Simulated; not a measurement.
# U2N2Te2, revPBE with spin-orbit coupling: a self-consistent calculation at fixed positions

Program: an electronic-structure code (development build), plane waves with its own PAW datasets. The cell matches entry 1523187 of the Crystallography Open Database, at 1.047 times its volume per atom.

## Input

Lengths are in Å, energies in eV and positions fractional. Keys for the starting density, mixing and convergence are left out.

```yaml
crystal:
  lattice:
    - [3.976669, 0.0, 0.0]
    - [0.0, 3.976669, 0.0]
    - [0.0, 0.0, 7.609562]
  atoms:
    - { symbol: U, position: [0.5, 0.0, 0.155], spin: 2, spin_axis: [0.0, 0.0, 1.0] }
    - { symbol: U, position: [0.0, 0.5, 0.845], spin: 2, spin_axis: [0.0, 0.0, 1.0] }
    - { symbol: "N", position: [0.0, 0.0, 0.0] }
    - { symbol: "N", position: [0.5, 0.5, 0.0] }
    - { symbol: Te, position: [0.5, 0.0, 0.631] }
    - { symbol: Te, position: [0.0, 0.5, 0.369] }
kpoints:
  mp_grid: { grid: [5, 5, 3], shift: [0.5, 0.5, 0.5] }
magnetization:
  noncollinear: true
  spin_orbit: true
scf:
  occupations: { method: fermi_dirac }
hamiltonian:
  pseudopotentials: { kind: paw_fr }
  xc: revpbe
basis:
  ecutwfc: 420
```

## Result

- Free energy: -43133.4728 eV per cell, -7188.9121 eV per atom (its zero depends on the PAW datasets)
- Energy extrapolated to zero smearing: -43133.3410 eV per cell
- Valence electrons: 70
- k-points at the start of the run: 12
- Spin: spinor wavefunctions
- Total spin moment of the cell: about (0.0, 0.0, 0.7) μB

Electrons near each atom are the smooth valence density's integral over a sphere (radii in Å: U 1.40, N 1.02, Te 1.40). The spheres may overlap, only waves up to 11 Å⁻¹ are summed, and the values aren't ionic charges. The spin moments are the program's own, under a smooth weight round each atom that overlaps its neighbours', so an atom can show some of a neighbour's spin and they needn't add up to the total.

| Atom | Electrons | Spin moment (x, y, z), μB |
|---|---|---|
| U 1 | 10.96 | 0.00, 0.00, 0.33 |
| U 2 | 10.96 | 0.00, 0.00, 0.33 |
| N 3 | 4.95 | 0.00, 0.00, 0.00 |
| N 4 | 4.95 | 0.00, 0.00, 0.00 |
| Te 5 | 14.15 | 0.00, 0.00, -0.01 |
| Te 6 | 14.15 | 0.00, 0.00, -0.01 |

Long-wave Fourier components of the smooth valence density, as the integral over the cell of the density times exp(-iG·r), in electrons:

| h k l | d, Å | Re | Im |
|---|---|---|---|
| 0 0 1 | 7.610 | 3.05 | 0.00 |
| 0 0 2 | 3.805 | 0.72 | 0.00 |
| 0 1 1 | 3.524 | 0.00 | 4.31 |
| 0 1 -1 | 3.524 | 0.00 | -4.31 |
| 1 0 1 | 3.524 | 0.00 | -4.31 |
| 1 0 -1 | 3.524 | 0.00 | 4.31 |
| 1 1 0 | 2.812 | -20.8 | 0.00 |
| 1 -1 0 | 2.812 | -20.8 | 0.00 |
| 0 1 2 | 2.749 | 0.00 | -26.0 |
| 0 1 -2 | 2.749 | 0.00 | 26.0 |
| 1 0 2 | 2.749 | 0.00 | 26.0 |
| 1 0 -2 | 2.749 | 0.00 | -26.0 |
| 1 1 1 | 2.638 | 12.6 | 0.00 |
| 1 1 -1 | 2.638 | 12.6 | 0.00 |

This state isn't known to be the ground state. An open f shell has many self-consistent states, and a run often ends in a higher one.
